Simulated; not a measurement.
# Sc2Cd5Ag, HSE06: a self-consistent calculation at fixed positions

Program: an electronic-structure code (development build), plane waves with its own PAW datasets. The cell is a crystal's, with a point defect. It was generated, and needn't be a real material.

## Input

Lengths are in Å, energies in eV and positions fractional. Keys for the starting density, mixing and convergence are left out.

```yaml
crystal:
  lattice:
    - [3.02752, 5.243835, -0.005569]
    - [-3.033766, 5.247441, 0.000384]
    - [-0.004564, -0.002295, 4.648734]
  atoms:
    - { symbol: Sc, position: [0.327745, 0.319809, 0.220228] }
    - { symbol: Sc, position: [0.640448, 0.689262, 0.742028] }
    - { symbol: Cd, position: [0.78322, 0.899507, 0.227939] }
    - { symbol: Cd, position: [0.204545, 0.637474, 0.736764] }
    - { symbol: Cd, position: [0.395424, 0.832556, 0.208339] }
    - { symbol: Cd, position: [0.189761, 0.194784, 0.772943] }
    - { symbol: Cd, position: [0.844607, 0.269706, 0.246596] }
    - { symbol: Ag, position: [0.644138, 0.17561, 0.764902] }
kpoints:
  mp_grid: { grid: [2, 2, 2], shift: [0, 0, 0] }
magnetization:
  spin_polarized: false
scf:
  occupations: { method: fermi_dirac, width: 0.0147 }
hamiltonian:
  pseudopotentials: { kind: paw }
  xc: hse06
basis:
  ecutwfc: 420
```

## Result

The hybrid ran on the mesh above. Its free energy and density were then corrected to a 4×4×4 mesh, by adding the change that a PBE run showed between the two meshes.

- Free energy: -53154.4737 eV per cell, -6644.3092 eV per atom (its zero depends on the PAW datasets)
- Valence electrons: 141
- k-points at the start of the run: 8
- Spin: not polarised

Electrons near each atom are the smooth valence density's integral over a sphere (radii in Å: Sc 1.40, Cd 1.40, Ag 1.40). The spheres may overlap, only waves up to 11 Å⁻¹ are summed, and the values aren't ionic charges.

| Atom | Electrons |
|---|---|
| Sc 1 | 9.75 |
| Sc 2 | 9.59 |
| Cd 3 | 19.16 |
| Cd 4 | 18.95 |
| Cd 5 | 19.12 |
| Cd 6 | 19.09 |
| Cd 7 | 19.00 |
| Ag 8 | 18.39 |

Long-wave Fourier components of the smooth valence density, as its integral over the cell times exp(-iG·r), in electrons:

| h k l | d, Å | Re | Im |
|---|---|---|---|
| 0 1 0 | 5.251 | 15.4 | -9.56 |
| 1 1 0 | 5.246 | 2.23 | 4.48 |
| 1 0 0 | 5.246 | -9.12 | -0.05 |
| 0 0 1 | 4.649 | 10.7 | -0.31 |
| 1 0 -1 | 3.483 | -26.3 | -1.04 |
| 0 1 1 | 3.483 | 13.6 | -16.5 |
| 1 1 -1 | 3.481 | 11.5 | 1.26 |
| 0 1 -1 | 3.479 | -3.24 | 13.6 |
| 1 1 1 | 3.477 | -16.4 | -5.29 |
| 1 0 1 | 3.475 | 19.8 | -1.53 |
| 1 2 0 | 3.031 | -9.50 | -1.68 |
| 1 -1 0 | 3.031 | -13.6 | 25.5 |
| 2 1 0 | 3.027 | -8.97 | 11.5 |
| 0 2 0 | 2.626 | -39.8 | -3.47 |

This state isn't known to be the ground state.
